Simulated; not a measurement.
# Ho7Y, a composed functional: a self-consistent calculation at fixed positions

Program: an electronic-structure code (development build), plane waves with its own PAW datasets. The cell is a crystal's, with a point defect. It was generated, and needn't be a real material.

## Input

Lengths are in Å, energies in eV and positions fractional. Keys for the starting density, mixing and convergence are left out.

```yaml
crystal:
  lattice:
    - [2.064874, 3.004872, -5.781037]
    - [-3.875332, 5.911704, 0.026946]
    - [1.933845, 2.978068, 5.724517]
  atoms:
    - { symbol: Ho, position: [0.039957, 0.148032, 0.262592] }
    - { symbol: Ho, position: [0.042617, 0.656444, 0.313998] }
    - { symbol: Ho, position: [0.535678, 0.188068, 0.766267] }
    - { symbol: Ho, position: [0.512517, 0.685763, 0.770176] }
    - { symbol: Ho, position: [0.448134, 0.320436, 0.211448] }
    - { symbol: "Y", position: [0.450856, 0.829536, 0.17935] }
    - { symbol: Ho, position: [0.951771, 0.34944, 0.71101] }
    - { symbol: Ho, position: [0.931319, 0.848593, 0.712864] }
kpoints:
  mp_grid: { grid: [3, 3, 3], shift: [0.0, 0.5, 0.0] }
magnetization:
  spin_polarized: false
scf:
  occupations: { method: fermi_dirac }
  lower_state_search: standard
hamiltonian:
  pseudopotentials: { kind: paw }
  xc: { exchange: r2scan, correlation: pbe }
basis:
  ecutwfc: 500
```

## Result

- Free energy: -83140.1068 eV per cell, -10392.5134 eV per atom (its zero depends on the PAW datasets)
- Energy extrapolated to zero smearing: -83138.7832 eV per cell
- Valence electrons: 158
- k-points at the start of the run: 14
- Spin: not polarised

Electrons near each atom are the smooth valence density's integral over a sphere (radii in Å: Ho 1.40, Y 1.40). The spheres may overlap, only waves up to 11 Å⁻¹ are summed, and the values aren't ionic charges.

| Atom | Electrons |
|---|---|
| Ho 1 | 18.85 |
| Ho 2 | 18.85 |
| Ho 3 | 18.87 |
| Ho 4 | 18.86 |
| Ho 5 | 18.85 |
| Y 6 | 8.80 |
| Ho 7 | 18.86 |
| Ho 8 | 18.85 |

Long-wave Fourier components of the smooth valence density, as its integral over the cell times exp(-iG·r), in electrons:

| h k l | d, Å | Re | Im |
|---|---|---|---|
| 0 1 0 | 6.506 | -3.16 | -8.41 |
| 1 0 0 | 5.793 | 7.68 | 0.70 |
| 1 0 -1 | 5.752 | 7.04 | 9.45 |
| 0 0 1 | 5.689 | -4.93 | 11.1 |
| 1 1 0 | 5.292 | 2.08 | 11.2 |
| 0 1 1 | 5.273 | -6.66 | -2.84 |
| 1 -1 -1 | 4.343 | 13.5 | 11.2 |
| 1 1 -1 | 4.276 | -4.99 | -2.76 |
| 1 -1 0 | 3.749 | 5.71 | -4.38 |
| 0 1 -1 | 3.699 | 11.1 | -6.49 |
| 1 1 1 | 3.568 | 9.25 | -5.25 |
| 0 2 1 | 3.366 | -18.1 | -5.97 |
| 1 2 0 | 3.355 | 4.94 | 4.25 |
| 2 0 -1 | 3.349 | 9.31 | -6.77 |

This state isn't known to be the ground state.
